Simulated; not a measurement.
# TlAlAu2, LDA with spin-orbit coupling: a self-consistent calculation at fixed positions

Program: an electronic-structure code (development build), plane waves with its own PAW datasets. The cell is a known structure type with other elements put in, at an estimated volume. It was generated, and needn't be a real material.

## Input

Lengths are in Å, energies in eV and positions fractional. Keys for the starting density, mixing and convergence are left out.

```yaml
crystal:
  lattice:
    - [3.624119, 0.0, 0.0]
    - [-1.812059, 3.13858, 0.0]
    - [0.0, 0.0, 7.082564]
  atoms:
    - { symbol: Tl, position: [0.3333, 0.6667, 0.545] }
    - { symbol: Al, position: [0.0, 0.0, 0.0] }
    - { symbol: Au, position: [0.3333, 0.6667, 0.186] }
    - { symbol: Au, position: [0.6667, 0.3333, 0.814] }
kpoints:
  mp_grid: { grid: [6, 6, 3], shift: [0.0, 0.0, 0.0] }
magnetization:
  noncollinear: true
  spin_orbit: true
scf:
  occupations: { method: fermi_dirac }
hamiltonian:
  pseudopotentials: { kind: paw_fr }
  xc: lda
basis:
  ecutwfc: 420
```

## Result

- Free energy: -37495.6065 eV per cell, -9373.9016 eV per atom (its zero depends on the PAW datasets)
- Energy extrapolated to zero smearing: -37495.5800 eV per cell
- Valence electrons: 54
- k-points at the start of the run: 34
- Spin: spinor wavefunctions, with every site's spin moment under 0.01 μB

Electrons near each atom are the smooth valence density's integral over a sphere (radii in Å: Tl 1.40, Al 1.40, Au 1.40). The spheres may overlap, only waves up to 11 Å⁻¹ are summed, and the values aren't ionic charges.

| Atom | Electrons |
|---|---|
| Tl 1 | 11.43 |
| Al 2 | 2.68 |
| Au 3 | 18.03 |
| Au 4 | 18.07 |

Long-wave Fourier components of the smooth valence density, as its integral over the cell times exp(-iG·r), in electrons:

| h k l | d, Å | Re | Im |
|---|---|---|---|
| 0 0 1 | 7.083 | 4.83 | 3.16 |
| 0 0 2 | 3.541 | -10.7 | -4.30 |
| 0 1 0 | 3.139 | -15.1 | 6.25 |
| 1 0 0 | 3.139 | -15.1 | -6.25 |
| 1 -1 0 | 3.139 | -15.2 | 6.25 |
| 0 1 1 | 2.869 | 15.4 | -6.36 |
| 0 1 -1 | 2.869 | -17.1 | -4.53 |
| 1 0 1 | 2.869 | -17.1 | 4.53 |
| 1 0 -1 | 2.869 | 15.4 | 6.36 |
| 1 -1 1 | 2.869 | 15.4 | -6.36 |
| 1 -1 -1 | 2.869 | -17.1 | -4.53 |
| 0 0 3 | 2.361 | -20.0 | 3.74 |
| 0 1 2 | 2.349 | 17.5 | 5.00 |
| 0 1 -2 | 2.349 | -9.39 | 2.31 |

This state isn't known to be the ground state.
